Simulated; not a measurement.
# Tl3NbSe4, PBE: a self-consistent calculation at fixed positions

Program: an electronic-structure code (development build), plane waves with its own PAW datasets. The cell is a known structure type with other elements put in, then strained and with its atoms displaced. It was generated, and needn't be a real material.

## Input

Lengths are in Å, energies in eV and positions fractional. Keys for the starting density, mixing and convergence are left out.

```yaml
crystal:
  lattice:
    - [6.253835, 0.117018, -0.115266]
    - [0.117018, 6.159582, 0.029433]
    - [-0.115266, 0.029433, 6.356244]
  atoms:
    - { symbol: Tl, position: [0.021498, 0.535119, 0.528841] }
    - { symbol: Tl, position: [0.497077, 0.018648, 0.507517] }
    - { symbol: Tl, position: [0.494447, 0.528203, 0.962885] }
    - { symbol: Nb, position: [0.462982, 0.515393, 0.497798] }
    - { symbol: Se, position: [0.256606, 0.252705, 0.262361] }
    - { symbol: Se, position: [0.288354, 0.753599, 0.713442] }
    - { symbol: Se, position: [0.755046, 0.791539, 0.265122] }
    - { symbol: Se, position: [0.701287, 0.302127, 0.746234] }
kpoints:
  mp_grid: { grid: [3, 3, 3], shift: [0.5, 0.5, 0.5] }
magnetization:
  spin_polarized: false
scf:
  occupations: { method: fermi_dirac }
  lower_state_search: "off"
hamiltonian:
  pseudopotentials: { kind: paw }
  xc: pbe
basis:
  ecutwfc: 420
```

## Result

- Free energy: -60756.3345 eV per cell, -7594.5418 eV per atom (its zero depends on the PAW datasets)
- Energy extrapolated to zero smearing: -60756.2129 eV per cell
- Valence electrons: 116
- k-points at the start of the run: 14
- Spin: not polarised

Electrons near each atom are the smooth valence density's integral over a sphere (radii in Å: Tl 1.40, Nb 1.40, Se 1.40). The spheres may overlap, only waves up to 11 Å⁻¹ are summed, and the values aren't ionic charges.

| Atom | Electrons |
|---|---|
| Tl 1 | 11.49 |
| Tl 2 | 11.57 |
| Tl 3 | 11.60 |
| Nb 4 | 11.65 |
| Se 5 | 15.09 |
| Se 6 | 15.59 |
| Se 7 | 14.95 |
| Se 8 | 15.28 |

Long-wave Fourier components of the smooth valence density, as the integral over the cell of the density times exp(-iG·r), in electrons:

| h k l | d, Å | Re | Im |
|---|---|---|---|
| 0 0 1 | 6.353 | -28.2 | 4.49 |
| 1 0 0 | 6.247 | -29.6 | -4.83 |
| 0 1 0 | 6.156 | -22.2 | 4.34 |
| 1 0 -1 | 4.539 | 0.76 | 13.5 |
| 1 1 0 | 4.471 | 0.40 | 5.06 |
| 0 1 1 | 4.444 | -1.71 | -13.5 |
| 0 1 -1 | 4.398 | 1.25 | 7.28 |
| 1 0 1 | 4.375 | 1.14 | -2.07 |
| 1 -1 0 | 4.304 | 2.02 | 0.71 |
| 1 1 -1 | 3.689 | 7.65 | -53.1 |
| 1 1 1 | 3.624 | 22.0 | 41.6 |
| 1 -1 -1 | 3.619 | 10.2 | 45.4 |
| 1 -1 1 | 3.510 | 23.5 | -44.5 |
| 0 0 2 | 3.176 | -15.6 | -1.67 |

This state isn't known to be the ground state.
